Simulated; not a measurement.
# RbZn4As3, r2SCAN: a self-consistent calculation at fixed positions

Program: an electronic-structure code (development build), plane waves with its own PAW datasets. The cell is strained, with displaced atoms. It was generated, and needn't be a real material.

## Input

Lengths are in Å, energies in eV and positions fractional. Keys for the starting density, mixing and convergence are left out.

```yaml
crystal:
  lattice:
    - [4.120052, -0.015458, -0.008563]
    - [-0.015458, 4.036267, -0.025959]
    - [-0.021256, -0.064441, 10.088144]
  atoms:
    - { symbol: Rb, position: [0.017991, 0.918779, 0.520694] }
    - { symbol: Zn, position: [0.964335, 0.500641, 0.162474] }
    - { symbol: Zn, position: [0.478856, 0.023107, 0.155478] }
    - { symbol: Zn, position: [0.041101, 0.469372, 0.855378] }
    - { symbol: Zn, position: [0.515845, 0.996074, 0.819714] }
    - { symbol: As, position: [0.508031, 0.522506, 0.297379] }
    - { symbol: As, position: [0.529805, 0.472331, 0.689992] }
    - { symbol: As, position: [0.023821, 0.963819, 0.027192] }
kpoints:
  mp_grid: { grid: [5, 5, 2], shift: [0.0, 0.5, 0.0] }
magnetization:
  spin_polarized: false
scf:
  occupations: { method: gaussian, width: 0.2149 }
  lower_state_search: "off"
hamiltonian:
  pseudopotentials: { kind: paw }
  xc: r2scan
basis:
  ecutwfc: 500
```

## Result

- Free energy: -31176.4776 eV per cell, -3897.0597 eV per atom (its zero depends on the PAW datasets)
- Energy extrapolated to zero smearing: -31176.4773 eV per cell
- Valence electrons: 102
- k-points at the start of the run: 26
- Spin: not polarised

Electrons near each atom are the smooth valence density's integral over a sphere (radii in Å: Rb 1.40, Zn 1.40, As 1.40). The spheres may overlap, only waves up to 11 Å⁻¹ are summed, and the values aren't ionic charges.

| Atom | Electrons |
|---|---|
| Rb 1 | 7.48 |
| Zn 2 | 11.49 |
| Zn 3 | 11.50 |
| Zn 4 | 11.16 |
| Zn 5 | 11.26 |
| As 6 | 14.26 |
| As 7 | 14.21 |
| As 8 | 14.40 |

Long-wave Fourier components of the smooth valence density, as its integral over the cell times exp(-iG·r), in electrons:

| h k l | d, Å | Re | Im |
|---|---|---|---|
| 0 0 1 | 10.088 | 20.9 | -1.66 |
| 0 0 2 | 5.044 | -19.4 | -8.39 |
| 1 0 0 | 4.120 | -6.80 | -0.23 |
| 0 1 0 | 4.036 | -7.05 | 2.08 |
| 1 0 -1 | 3.820 | 14.7 | -0.66 |
| 1 0 1 | 3.808 | 14.9 | -4.88 |
| 0 1 -1 | 3.764 | 8.97 | -2.09 |
| 0 1 1 | 3.731 | 16.2 | -0.89 |
| 0 0 3 | 3.362 | -11.0 | -2.61 |
| 1 0 -2 | 3.197 | 30.8 | -2.81 |
| 1 0 2 | 3.184 | 35.7 | -5.78 |
| 0 1 -2 | 3.171 | 27.2 | 10.2 |
| 0 1 2 | 3.132 | 26.1 | 0.12 |
| 1 -1 0 | 2.894 | -0.15 | -8.11 |

This state isn't known to be the ground state.
